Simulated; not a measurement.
# Ag6Te4Rb2, revPBE: a self-consistent calculation at fixed positions

Program: an electronic-structure code (development build), plane waves with its own PAW datasets. The cell matches entry 1510038 of the Crystallography Open Database, at 0.998 times its volume per atom.

## Input

Lengths are in Å, energies in eV and positions fractional. Keys for the starting density, mixing and convergence are left out.

```yaml
crystal:
  lattice:
    - [0.0, 4.613217, 0.0]
    - [8.765812, -2.306608, 0.0]
    - [3.584001, 0.0, -8.427009]
  atoms:
    - { symbol: Ag, position: [0.6925, 0.385, 0.542] }
    - { symbol: Ag, position: [0.3075, 0.615, 0.458] }
    - { symbol: Te, position: [0.5204, 0.0408, 0.7735] }
    - { symbol: Te, position: [0.4796, 0.9592, 0.2265] }
    - { symbol: Te, position: [0.2018, 0.4036, 0.2991] }
    - { symbol: Te, position: [0.7982, 0.5964, 0.7009] }
    - { symbol: Ag, position: [0.0622, 0.1244, 0.5922] }
    - { symbol: Ag, position: [0.9378, 0.8756, 0.4078] }
    - { symbol: Rb, position: [0.1347, 0.2694, 0.9535] }
    - { symbol: Rb, position: [0.8653, 0.7306, 0.0465] }
    - { symbol: Ag, position: [0.5878, 0.1756, 0.3745] }
    - { symbol: Ag, position: [0.4122, 0.8244, 0.6255] }
kpoints:
  mp_grid: { grid: [4, 3, 2], shift: [0.5, 0.0, 0.5] }
magnetization:
  spin_polarized: false
scf:
  occupations: { method: cold, width: 0.0122 }
  lower_state_search: "off"
hamiltonian:
  pseudopotentials: { kind: paw }
  xc: revpbe
basis:
  ecutwfc: 420
```

## Result

- Free energy: -80071.5518 eV per cell, -6672.6293 eV per atom (its zero depends on the PAW datasets)
- Energy extrapolated to zero smearing: -80071.5518 eV per cell
- Valence electrons: 196
- k-points at the start of the run: 12
- Spin: not polarised

Electrons near each atom are the smooth valence density's integral over a sphere (radii in Å: Ag 1.40, Te 1.40, Rb 1.40). The spheres may overlap, only waves up to 11 Å⁻¹ are summed, and the values aren't ionic charges.

| Atom | Electrons |
|---|---|
| Ag 1 | 18.02 |
| Ag 2 | 18.02 |
| Te 3 | 14.18 |
| Te 4 | 14.18 |
| Te 5 | 14.13 |
| Te 6 | 14.13 |
| Ag 7 | 18.06 |
| Ag 8 | 18.06 |
| Rb 9 | 7.47 |
| Rb 10 | 7.47 |
| Ag 11 | 18.04 |
| Ag 12 | 18.04 |

Long-wave Fourier components of the smooth valence density, as its integral over the cell times exp(-iG·r), in electrons:

| h k l | d, Å | Re | Im |
|---|---|---|---|
| 0 0 1 | 8.427 | -79.4 | 0.00 |
| 0 1 0 | 8.067 | 17.0 | 0.00 |
| 0 1 1 | 7.467 | -3.73 | 0.00 |
| 0 1 -1 | 4.941 | 8.89 | 0.00 |
| 0 1 2 | 4.533 | -5.07 | 0.00 |
| 1 -1 0 | 4.435 | -17.8 | 0.00 |
| 1 0 0 | 4.435 | -17.8 | 0.00 |
| 0 2 1 | 4.363 | 22.4 | 0.00 |
| 0 0 2 | 4.213 | 5.45 | 0.00 |
| 1 0 1 | 4.112 | -5.11 | 0.00 |
| 1 -1 -1 | 4.112 | -5.11 | 0.00 |
| 0 2 0 | 4.033 | 3.92 | 0.00 |
| 1 0 -1 | 3.762 | 17.4 | 0.00 |
| 1 -1 1 | 3.762 | 17.4 | 0.00 |

This state isn't known to be the ground state.
